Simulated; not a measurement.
# PbTiO3, r2SCAN0: a self-consistent calculation at fixed positions

Program: an electronic-structure code (development build), plane waves with its own PAW datasets. The cell matches entry 1011028 of the Crystallography Open Database, at 0.965 times its volume per atom.

## Input

Lengths are in Å, energies in eV and positions fractional. Keys for the starting density, mixing and convergence are left out.

```yaml
crystal:
  lattice:
    - [3.95310442, 0.0, 0.0]
    - [0.0, 4.16163068, 0.0]
    - [0.0, 0.0, 3.82956991]
  atoms:
    - { symbol: Pb, position: [0.0, 0.0, 0.0] }
    - { symbol: Ti, position: [0.5, 0.5, 0.5], spin: 1.0 }
    - { symbol: O, position: [0.5, 0.5, 0.0] }
    - { symbol: O, position: [0.5, 0.0, 0.5] }
    - { symbol: O, position: [0.0, 0.5, 0.5] }
kpoints:
  mp_grid: { grid: [3, 3, 3], shift: [0, 0, 0] }
magnetization:
  spin_polarized: true
scf:
  occupations: { method: fermi_dirac }
hamiltonian:
  pseudopotentials: { kind: paw }
  xc: r2scan0
basis:
  ecutwfc: 500
```

## Result

The hybrid ran on the mesh above. Its free energy and density were then corrected to a 5×4×5 mesh, by adding the change that an r2SCAN run showed between the two meshes.

- Free energy: -16130.2259 eV per cell, -3226.0452 eV per atom (its zero depends on the PAW datasets)
- Valence electrons: 44
- k-points at the start of the run: 8
- Spin: collinear, with every site's spin moment under 0.01 μB

Electrons near each atom are the smooth valence density's integral over a sphere (radii in Å: Pb 1.40, Ti 1.40, O 0.95). The spheres may overlap, only waves up to 11 Å⁻¹ are summed, and the values aren't ionic charges.

| Atom | Electrons |
|---|---|
| Pb 1 | 11.72 |
| Ti 2 | 11.66 |
| O 3 | 5.79 |
| O 4 | 5.70 |
| O 5 | 5.75 |

Long-wave Fourier components of the smooth valence density, as the integral over the cell of the density times exp(-iG·r), in electrons:

| h k l | d, Å | Re | Im |
|---|---|---|---|
| 0 1 0 | 4.162 | -4.32 | 0.00 |
| 1 0 0 | 3.953 | -4.31 | 0.00 |
| 0 0 1 | 3.830 | -4.29 | 0.00 |
| 1 1 0 | 2.866 | 9.47 | 0.00 |
| 1 -1 0 | 2.866 | 9.47 | 0.00 |
| 0 1 1 | 2.818 | 9.30 | 0.00 |
| 0 1 -1 | 2.818 | 9.30 | 0.00 |
| 1 0 1 | 2.751 | 9.05 | 0.00 |
| 1 0 -1 | 2.751 | 9.05 | 0.00 |
| 1 1 1 | 2.295 | 10.7 | 0.00 |
| 1 1 -1 | 2.295 | 10.7 | 0.00 |
| 1 -1 1 | 2.295 | 10.7 | 0.00 |
| 1 -1 -1 | 2.295 | 10.7 | 0.00 |
| 0 2 0 | 2.081 | 19.3 | 0.00 |

This state isn't known to be the ground state. A hybrid can settle in a wrong state on a partly filled d or f shell, so these values are doubtful.
